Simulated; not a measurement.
# Ga4Y2, a composed functional: a self-consistent calculation at fixed positions

Program: an electronic-structure code (development build), plane waves with its own PAW datasets. The cell is strained, with displaced atoms. It was generated, and needn't be a real material.

## Input

Lengths are in Å, energies in eV and positions fractional. Keys for the starting density, mixing and convergence are left out.

```yaml
crystal:
  lattice:
    - [4.19277, -0.090139, -0.035317]
    - [-2.174447, 3.635491, 0.015385]
    - [-0.068859, -0.005118, 8.207208]
  atoms:
    - { symbol: Ga, position: [0.334611, 0.639069, 0.253024] }
    - { symbol: Ga, position: [0.311328, 0.655178, 0.754673] }
    - { symbol: Ga, position: [0.674866, 0.337235, 0.248245] }
    - { symbol: Ga, position: [0.670519, 0.350745, 0.736775] }
    - { symbol: "Y", position: [0.005346, 0.010315, 0.003346] }
    - { symbol: "Y", position: [0.990979, 0.00428, 0.492337] }
kpoints:
  mp_grid: { grid: [5, 5, 3], shift: [0.0, 0.5, 0.5] }
magnetization:
  spin_polarized: false
scf:
  occupations: { method: fermi_dirac }
  lower_state_search: "off"
hamiltonian:
  pseudopotentials: { kind: paw }
  xc: { exchange: r2scan, correlation: pbesol }
basis:
  ecutwfc: 500
```

## Result

- Free energy: -22919.1965 eV per cell, -3819.8661 eV per atom (its zero depends on the PAW datasets)
- Energy extrapolated to zero smearing: -22919.1634 eV per cell
- Valence electrons: 74
- k-points at the start of the run: 38
- Spin: not polarised

Electrons near each atom are the smooth valence density's integral over a sphere (radii in Å: Ga 1.40, Y 1.40). The spheres may overlap, only waves up to 11 Å⁻¹ are summed, and the values aren't ionic charges.

| Atom | Electrons |
|---|---|
| Ga 1 | 12.40 |
| Ga 2 | 12.36 |
| Ga 3 | 12.38 |
| Ga 4 | 12.37 |
| Y 5 | 8.84 |
| Y 6 | 8.86 |

Long-wave Fourier components of the smooth valence density, as its integral over the cell times exp(-iG·r), in electrons:

| h k l | d, Å | Re | Im |
|---|---|---|---|
| 0 0 1 | 8.206 | -0.75 | -0.71 |
| 0 0 2 | 4.103 | -27.9 | -0.57 |
| 1 -1 0 | 3.688 | -5.92 | 0.91 |
| 0 1 0 | 3.588 | -10.8 | -1.24 |
| 1 0 0 | 3.552 | -5.82 | -0.06 |
| 1 -1 -1 | 3.382 | -1.41 | 1.98 |
| 1 -1 1 | 3.347 | 1.81 | -1.18 |
| 0 1 -1 | 3.290 | 1.45 | 0.71 |
| 0 1 1 | 3.285 | -0.72 | 0.16 |
| 1 0 -1 | 3.278 | -0.46 | -1.88 |
| 1 0 1 | 3.242 | 1.11 | -0.58 |
| 1 -1 -2 | 2.762 | 27.6 | -0.26 |
| 0 0 3 | 2.735 | 1.61 | -0.71 |
| 1 -1 2 | 2.724 | 22.7 | 0.85 |

This state isn't known to be the ground state.
